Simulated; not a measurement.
# Ag2Se4Fe2, PBE: a self-consistent calculation at fixed positions

Program: an electronic-structure code (development build), plane waves with its own PAW datasets. The cell is a known structure type with other elements put in, then strained and with its atoms displaced. It was generated, and needn't be a real material.

## Input

Lengths are in Å, energies in eV and positions fractional. Keys for the starting density, mixing and convergence are left out.

```yaml
crystal:
  lattice:
    - [-0.0445, 5.87247, -0.027928]
    - [6.057563, -0.0445, 0.020154]
    - [2.988194, 2.939396, -5.650331]
  atoms:
    - { symbol: Ag, position: [0.993044, 0.985424, 0.014287] }
    - { symbol: Ag, position: [0.76259, 0.271662, 0.487752] }
    - { symbol: Se, position: [0.37198, 0.426973, 0.740964] }
    - { symbol: Se, position: [0.591295, 0.108707, 0.26683] }
    - { symbol: Se, position: [0.84841, 0.815126, 0.766724] }
    - { symbol: Se, position: [0.162278, 0.601951, 0.251967] }
    - { symbol: Fe, position: [0.482423, 0.509248, 0.006872] }
    - { symbol: Fe, position: [0.288596, 0.745286, 0.491089] }
kpoints:
  mp_grid: { grid: [4, 4, 3], shift: [0.5, 0.5, 0.0] }
magnetization:
  spin_polarized: false
scf:
  occupations: { method: fermi_dirac }
  lower_state_search: "off"
hamiltonian:
  pseudopotentials: { kind: paw }
  xc: pbe
basis:
  ecutwfc: 420
```

## Result

- Free energy: -46017.3957 eV per cell, -5752.1745 eV per atom (its zero depends on the PAW datasets)
- Energy extrapolated to zero smearing: -46017.2249 eV per cell
- Valence electrons: 134
- k-points at the start of the run: 24
- Spin: not polarised

Electrons near each atom are the smooth valence density's integral over a sphere (radii in Å: Ag 1.40, Se 1.40, Fe 1.40). The spheres may overlap, only waves up to 11 Å⁻¹ are summed, and the values aren't ionic charges.

| Atom | Electrons |
|---|---|
| Ag 1 | 17.94 |
| Ag 2 | 18.02 |
| Se 3 | 15.09 |
| Se 4 | 15.06 |
| Se 5 | 14.99 |
| Se 6 | 15.15 |
| Fe 7 | 15.71 |
| Fe 8 | 15.66 |

Long-wave Fourier components of the smooth valence density, as its integral over the cell times exp(-iG·r), in electrons:

| h k l | d, Å | Re | Im |
|---|---|---|---|
| 0 0 1 | 5.646 | -0.98 | -4.21 |
| 0 1 0 | 5.352 | -7.70 | 6.35 |
| 0 1 1 | 5.323 | -2.15 | -0.23 |
| 1 0 1 | 5.229 | 1.83 | -0.39 |
| 1 0 0 | 5.190 | -5.70 | -1.15 |
| 1 -1 0 | 4.248 | 0.26 | 9.34 |
| 1 1 1 | 4.185 | 1.58 | 4.06 |
| 1 -1 1 | 3.413 | 54.5 | 43.3 |
| 1 -1 -1 | 3.376 | 50.9 | -46.0 |
| 1 1 2 | 3.365 | 52.7 | -48.6 |
| 1 1 0 | 3.359 | 45.5 | 40.5 |
| 0 1 -1 | 3.206 | 9.59 | 11.1 |
| 0 1 2 | 3.188 | 4.81 | -2.19 |
| 1 0 2 | 3.182 | -0.43 | 2.48 |

This state isn't known to be the ground state.
